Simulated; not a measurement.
# Cu2S2, PBE: a self-consistent calculation at fixed positions

Program: an electronic-structure code (development build), plane waves with its own PAW datasets. The cell is a known structure type with other elements put in, at an estimated volume. It was generated, and needn't be a real material.

## Input

Lengths are in Å, energies in eV and positions fractional. Keys for the starting density, mixing and convergence are left out.

```yaml
crystal:
  lattice:
    - [5.05258591, 2.52629296, 2.52629296]
    - [2.52629296, 5.05258591, 2.52629296]
    - [2.52629296, 2.52629296, 5.05258591]
  atoms:
    - { symbol: Cu, position: [0.0, 0.0, 0.0], spin: 1.0 }
    - { symbol: Cu, position: [0.5, 0.5, 0.5], spin: 1.0 }
    - { symbol: S, position: [0.25, 0.25, 0.25] }
    - { symbol: S, position: [0.75, 0.75, 0.75] }
kpoints:
  mp_grid: { grid: [6, 6, 6], shift: [0.0, 0.0, 0.0] }
magnetization:
  spin_polarized: true
scf:
  occupations: { method: fermi_dirac }
hamiltonian:
  pseudopotentials: { kind: paw }
  xc: pbe
basis:
  ecutwfc: 420
```

## Result

- Free energy: -15054.6366 eV per cell, -3763.6592 eV per atom (its zero depends on the PAW datasets)
- Energy extrapolated to zero smearing: -15054.5877 eV per cell
- Valence electrons: 50
- k-points at the start of the run: 32
- Spin: collinear, with every site's spin moment under 0.01 μB

Electrons near each atom are the smooth valence density's integral over a sphere (radii in Å: Cu 1.40, S 1.32). The spheres may overlap, only waves up to 11 Å⁻¹ are summed, and the values aren't ionic charges.

| Atom | Electrons |
|---|---|
| Cu 1 | 18.34 |
| Cu 2 | 18.34 |
| S 3 | 5.27 |
| S 4 | 5.27 |

Long-wave Fourier components of the smooth valence density, as its integral over the cell times exp(-iG·r), in electrons:

| h k l | d, Å | Re | Im |
|---|---|---|---|
| 2 2 2 | 2.917 | 23.7 | 0.00 |
| 1 0 1 | 2.917 | 23.7 | 0.00 |
| 1 1 0 | 2.917 | 23.7 | 0.00 |
| 0 1 1 | 2.917 | 23.7 | 0.00 |
| 2 1 1 | 2.526 | 30.2 | 0.00 |
| 1 1 2 | 2.526 | 30.2 | 0.00 |
| 1 2 1 | 2.526 | 30.2 | 0.00 |
| 3 2 3 | 1.786 | 21.5 | 0.00 |
| 3 3 2 | 1.786 | 21.5 | 0.00 |
| 2 3 3 | 1.786 | 21.5 | 0.00 |
| 0 1 -1 | 1.786 | 21.5 | 0.00 |
| 1 0 -1 | 1.786 | 21.5 | 0.00 |
| 1 -1 0 | 1.786 | 21.5 | 0.00 |
| 3 3 4 | 1.523 | 17.6 | 0.00 |

This state isn't known to be the ground state.
